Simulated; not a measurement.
# Li8Ca4, r2SCAN: a self-consistent calculation at fixed positions

Program: an electronic-structure code (development build), plane waves with its own PAW datasets. The cell is disordered. It was generated, and needn't be a real material.

## Input

Lengths are in Å, energies in eV and positions fractional. Keys for the starting density, mixing and convergence are left out.

```yaml
crystal:
  lattice:
    - [7.85142, 1.31373, 0.917958]
    - [-0.440565, 7.358289, 0.225061]
    - [-0.697607, -0.394324, 6.623385]
  atoms:
    - { symbol: Li, position: [0.921668, 0.584257, 0.698716] }
    - { symbol: Li, position: [0.196978, 0.823277, 0.73668] }
    - { symbol: Li, position: [0.506778, 0.65663, 0.537049] }
    - { symbol: Li, position: [0.823843, 0.226122, 0.938411] }
    - { symbol: Li, position: [0.079872, 0.205766, 0.621253] }
    - { symbol: Li, position: [0.786097, 0.452543, 0.310525] }
    - { symbol: Ca, position: [0.126249, 0.994343, 0.190098] }
    - { symbol: Ca, position: [0.1887, 0.505853, 0.264079] }
    - { symbol: Ca, position: [0.420701, 0.215486, 0.888489] }
    - { symbol: Ca, position: [0.530995, 0.748291, 0.052094] }
    - { symbol: Li, position: [0.785738, 0.871256, 0.414204] }
    - { symbol: Li, position: [0.529507, 0.198769, 0.405141] }
kpoints:
  mp_grid: { grid: [3, 3, 3], shift: [0.0, 0.5, 0.5] }
magnetization:
  spin_polarized: false
scf:
  occupations: { method: fermi_dirac }
  lower_state_search: "off"
hamiltonian:
  pseudopotentials: { kind: paw }
  xc: r2scan
basis:
  ecutwfc: 500
```

## Result

- Free energy: -8925.6299 eV per cell, -743.8025 eV per atom (its zero depends on the PAW datasets)
- Energy extrapolated to zero smearing: -8925.4898 eV per cell
- Valence electrons: 64
- k-points at the start of the run: 14
- Spin: not polarised

Electrons near each atom are the smooth valence density's integral over a sphere (radii in Å: Li 1.40, Ca 1.40). The spheres may overlap, only waves up to 11 Å⁻¹ are summed, and the values aren't ionic charges.

| Atom | Electrons |
|---|---|
| Li 1 | 2.36 |
| Li 2 | 2.42 |
| Li 3 | 2.42 |
| Li 4 | 2.37 |
| Li 5 | 2.43 |
| Li 6 | 2.44 |
| Ca 7 | 8.31 |
| Ca 8 | 8.29 |
| Ca 9 | 8.29 |
| Ca 10 | 8.29 |
| Li 11 | 2.40 |
| Li 12 | 2.38 |

Long-wave Fourier components of the smooth valence density, as its integral over the cell times exp(-iG·r), in electrons:

| h k l | d, Å | Re | Im |
|---|---|---|---|
| 1 0 0 | 7.966 | -4.26 | -11.4 |
| 0 1 0 | 7.329 | 0.46 | 0.22 |
| 0 0 1 | 6.670 | 8.51 | -10.5 |
| 1 1 0 | 5.712 | -2.11 | -3.36 |
| 1 0 1 | 5.124 | -12.8 | -8.69 |
| 1 -1 0 | 5.124 | 3.64 | -0.20 |
| 1 0 -1 | 5.104 | -3.62 | 1.60 |
| 0 1 -1 | 4.990 | -0.29 | -2.59 |
| 0 1 1 | 4.878 | 10.5 | 1.10 |
| 1 1 -1 | 4.370 | 1.36 | -1.22 |
| 1 1 1 | 4.307 | -0.81 | -8.06 |
| 1 -1 1 | 4.100 | 7.89 | -2.68 |
| 1 -1 -1 | 4.027 | -5.96 | 1.22 |
| 2 0 0 | 3.983 | 4.45 | -6.91 |

This state isn't known to be the ground state.
